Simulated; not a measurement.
# Ir2O6Sr2, r2SCAN: a self-consistent calculation at fixed positions

Program: an electronic-structure code (development build), plane waves with its own PAW datasets. The cell is a known structure type with other elements put in, at an estimated volume. It was generated, and needn't be a real material.

## Input

Lengths are in Å, energies in eV and positions fractional. Keys for the starting density, mixing and convergence are left out.

```yaml
crystal:
  lattice:
    - [3.96071777, 0.0, 0.0]
    - [0.0, 3.96071777, 0.0]
    - [0.0, 0.0, 7.92143554]
  atoms:
    - { symbol: Ir, position: [0.0, 0.0, 0.0], spin: 5.0 }
    - { symbol: Ir, position: [0.0, 0.0, 0.5], spin: 5.0 }
    - { symbol: O, position: [0.5, 0.0, 0.0] }
    - { symbol: O, position: [0.5, 0.0, 0.5] }
    - { symbol: O, position: [0.0, 0.5, 0.0] }
    - { symbol: O, position: [0.0, 0.5, 0.5] }
    - { symbol: O, position: [0.0, 0.0, 0.25] }
    - { symbol: O, position: [0.0, 0.0, 0.75] }
    - { symbol: Sr, position: [0.5, 0.5, 0.25] }
    - { symbol: Sr, position: [0.5, 0.5, 0.75] }
kpoints:
  mp_grid: { grid: [5, 5, 3], shift: [0.0, 0.0, 0.0] }
magnetization:
  spin_polarized: true
scf:
  occupations: { method: fermi_dirac }
hamiltonian:
  pseudopotentials: { kind: paw }
  xc: r2scan
basis:
  ecutwfc: 500
```

## Result

- Free energy: -34420.6681 eV per cell, -3442.0668 eV per atom (its zero depends on the PAW datasets)
- Energy extrapolated to zero smearing: -34420.5623 eV per cell
- Valence electrons: 90
- k-points at the start of the run: 12
- Spin: collinear
- Total spin moment of the cell: about 1.9 μB

Electrons near each atom are the smooth valence density's integral over a sphere (radii in Å: Ir 1.40, O 0.95, Sr 1.40). The spheres may overlap, only waves up to 11 Å⁻¹ are summed, and the values aren't ionic charges. The spin moments are the program's own, from other spheres that don't overlap.

| Atom | Electrons | Spin moment, μB |
|---|---|---|
| Ir 1 | 16.56 | 0.47 |
| Ir 2 | 16.56 | 0.47 |
| O 3 | 5.78 | 0.10 |
| O 4 | 5.78 | 0.10 |
| O 5 | 5.78 | 0.10 |
| O 6 | 5.78 | 0.10 |
| O 7 | 5.78 | 0.09 |
| O 8 | 5.78 | 0.09 |
| Sr 9 | 8.01 | 0.00 |
| Sr 10 | 8.01 | 0.00 |

Long-wave Fourier components of the smooth valence density, as its integral over the cell times exp(-iG·r), in electrons:

| h k l | d, Å | Re | Im |
|---|---|---|---|
| 0 0 2 | 3.961 | 22.2 | 0.00 |
| 0 1 0 | 3.961 | 22.2 | 0.00 |
| 1 0 0 | 3.961 | 22.2 | 0.00 |
| 0 1 2 | 2.801 | 18.1 | 0.00 |
| 0 1 -2 | 2.801 | 18.1 | 0.00 |
| 1 0 2 | 2.801 | 18.1 | 0.00 |
| 1 0 -2 | 2.801 | 18.1 | 0.00 |
| 1 1 0 | 2.801 | 18.1 | 0.00 |
| 1 -1 0 | 2.801 | 18.1 | 0.00 |
| 1 1 2 | 2.287 | -13.4 | 0.00 |
| 1 1 -2 | 2.287 | -13.4 | 0.00 |
| 1 -1 2 | 2.287 | -13.4 | 0.00 |
| 1 -1 -2 | 2.287 | -13.4 | 0.00 |
| 0 0 4 | 1.980 | 33.5 | 0.00 |

This state isn't known to be the ground state.
